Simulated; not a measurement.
# Nd2Pd4, r2SCAN: a self-consistent calculation at fixed positions

Program: an electronic-structure code (development build), plane waves with its own PAW datasets. The cell is a known structure type with other elements put in, then strained and with its atoms displaced. It was generated, and needn't be a real material.

## Input

Lengths are in Å, energies in eV and positions fractional. Keys for the starting density, mixing and convergence are left out.

```yaml
crystal:
  lattice:
    - [0.072689, 3.903883, 3.809468]
    - [3.923541, -0.06585, 3.948007]
    - [3.793302, 3.912183, 0.064389]
  atoms:
    - { symbol: Nd, position: [0.010575, 0.984759, 0.029406] }
    - { symbol: Nd, position: [0.279107, 0.280424, 0.221145] }
    - { symbol: Pd, position: [0.606032, 0.607416, 0.603872] }
    - { symbol: Pd, position: [0.170515, 0.588104, 0.612277] }
    - { symbol: Pd, position: [0.588112, 0.66764, 0.11203] }
    - { symbol: Pd, position: [0.583013, 0.209592, 0.592937] }
kpoints:
  mp_grid: { grid: [4, 4, 4], shift: [0.5, 0.0, 0.5] }
magnetization:
  spin_polarized: false
scf:
  occupations: { method: fermi_dirac }
  lower_state_search: standard
hamiltonian:
  pseudopotentials: { kind: paw }
  xc: r2scan
basis:
  ecutwfc: 500
```

## Result

- Free energy: -42629.4569 eV per cell, -7104.9095 eV per atom (its zero depends on the PAW datasets)
- Energy extrapolated to zero smearing: -42629.1076 eV per cell
- Valence electrons: 100
- k-points at the start of the run: 32
- Spin: not polarised

Electrons near each atom are the smooth valence density's integral over a sphere (radii in Å: Nd 1.40, Pd 1.40). The spheres may overlap, only waves up to 11 Å⁻¹ are summed, and the values aren't ionic charges.

| Atom | Electrons |
|---|---|
| Nd 1 | 11.59 |
| Nd 2 | 11.64 |
| Pd 3 | 17.65 |
| Pd 4 | 17.83 |
| Pd 5 | 17.52 |
| Pd 6 | 17.84 |

Long-wave Fourier components of the smooth valence density, as its integral over the cell times exp(-iG·r), in electrons:

| h k l | d, Å | Re | Im |
|---|---|---|---|
| 0 1 0 | 4.597 | -20.0 | 7.04 |
| 1 1 1 | 4.496 | -13.7 | -9.95 |
| 0 0 1 | 4.392 | -12.8 | 5.92 |
| 1 0 0 | 4.380 | -21.8 | 1.28 |
| 1 0 1 | 3.940 | 7.89 | -1.20 |
| 1 1 0 | 3.842 | 7.53 | 3.22 |
| 0 1 1 | 3.818 | 14.4 | -0.58 |
| 1 2 1 | 2.782 | 13.8 | -1.04 |
| 0 1 -1 | 2.776 | 14.4 | 11.9 |
| 1 -1 0 | 2.761 | 14.9 | 2.04 |
| 2 1 1 | 2.726 | 11.8 | -0.53 |
| 1 1 2 | 2.723 | 12.3 | -5.85 |
| 1 0 -1 | 2.639 | 11.3 | 1.35 |
| 1 -1 1 | 2.397 | 19.4 | -9.32 |

This state isn't known to be the ground state.
